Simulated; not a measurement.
# Bi4Pr2Br2O7, PBE: a self-consistent calculation at fixed positions

Program: an electronic-structure code (development build), plane waves with its own PAW datasets. The cell is a crystal's, with a point defect. It was generated, and needn't be a real material.

## Input

Lengths are in Å, energies in eV and positions fractional. Keys for the starting density, mixing and convergence are left out.

```yaml
crystal:
  lattice:
    - [7.662338, -0.148967, -0.226829]
    - [-0.074483, 3.8665, 0.093659]
    - [3.565282, 0.14509, 9.236623]
  atoms:
    - { symbol: Bi, position: [0.389506, 0.498175, 0.724386] }
    - { symbol: Bi, position: [0.892163, 0.499297, 0.721989] }
    - { symbol: Bi, position: [0.106116, 0.500813, 0.276172] }
    - { symbol: Bi, position: [0.612034, 0.497431, 0.277725] }
    - { symbol: Pr, position: [0.998895, 0.005983, 0.999059] }
    - { symbol: Pr, position: [0.500544, 0.988007, 0.998229] }
    - { symbol: Br, position: [0.246137, 0.991006, 0.504813] }
    - { symbol: Br, position: [0.751936, 0.999863, 0.498416] }
    - { symbol: O, position: [0.335286, 0.999036, 0.840059] }
    - { symbol: O, position: [0.829751, 0.99728, 0.842709] }
    - { symbol: O, position: [0.079659, 0.506827, 0.838933] }
    - { symbol: O, position: [0.588418, 0.496546, 0.834183] }
    - { symbol: O, position: [0.171469, 0.994406, 0.160246] }
    - { symbol: O, position: [0.669346, 0.989843, 0.155861] }
    - { symbol: O, position: [0.917306, 0.5036, 0.16435] }
kpoints:
  mp_grid: { grid: [3, 5, 2], shift: [0.0, 0.5, 0.0] }
magnetization:
  spin_polarized: false
scf:
  occupations: { method: fermi_dirac }
  lower_state_search: "off"
hamiltonian:
  pseudopotentials: { kind: paw }
  xc: pbe
basis:
  ecutwfc: 420
```

## Result

- Free energy: -73001.0648 eV per cell, -4866.7377 eV per atom (its zero depends on the PAW datasets)
- Energy extrapolated to zero smearing: -73000.6030 eV per cell
- Valence electrons: 142
- k-points at the start of the run: 16
- Spin: not polarised

Electrons near each atom are the smooth valence density's integral over a sphere (radii in Å: Bi 1.40, Pr 1.40, Br 1.40, O 0.95). The spheres may overlap, only waves up to 11 Å⁻¹ are summed, and the values aren't ionic charges.

| Atom | Electrons |
|---|---|
| Bi 1 | 12.79 |
| Bi 2 | 12.80 |
| Bi 3 | 12.84 |
| Bi 4 | 12.76 |
| Pr 5 | 10.47 |
| Pr 6 | 10.47 |
| Br 7 | 6.08 |
| Br 8 | 6.07 |
| O 9 | 5.72 |
| O 10 | 5.71 |
| O 11 | 5.72 |
| O 12 | 5.71 |
| O 13 | 5.69 |
| O 14 | 5.69 |
| O 15 | 5.73 |

Long-wave Fourier components of the smooth valence density, as its integral over the cell times exp(-iG·r), in electrons:

| h k l | d, Å | Re | Im |
|---|---|---|---|
| 0 0 1 | 9.331 | 23.0 | 5.27 |
| 1 0 0 | 7.222 | 5.54 | 3.50 |
| 1 0 1 | 6.941 | 5.01 | -2.97 |
| 1 0 -1 | 4.966 | -0.40 | 5.83 |
| 1 0 2 | 4.697 | -0.47 | -5.32 |
| 0 0 2 | 4.665 | -30.5 | 4.88 |
| 0 1 0 | 3.861 | -10.7 | 1.10 |
| 2 0 1 | 3.824 | -20.5 | 0.25 |
| 0 1 1 | 3.627 | 16.4 | -3.24 |
| 2 0 0 | 3.611 | 11.0 | -4.19 |
| 0 1 -1 | 3.511 | 15.4 | 4.26 |
| 1 -1 0 | 3.482 | -4.85 | -2.39 |
| 2 0 2 | 3.470 | 8.30 | 4.46 |
| 1 0 -2 | 3.432 | -3.37 | 2.80 |

This state isn't known to be the ground state.
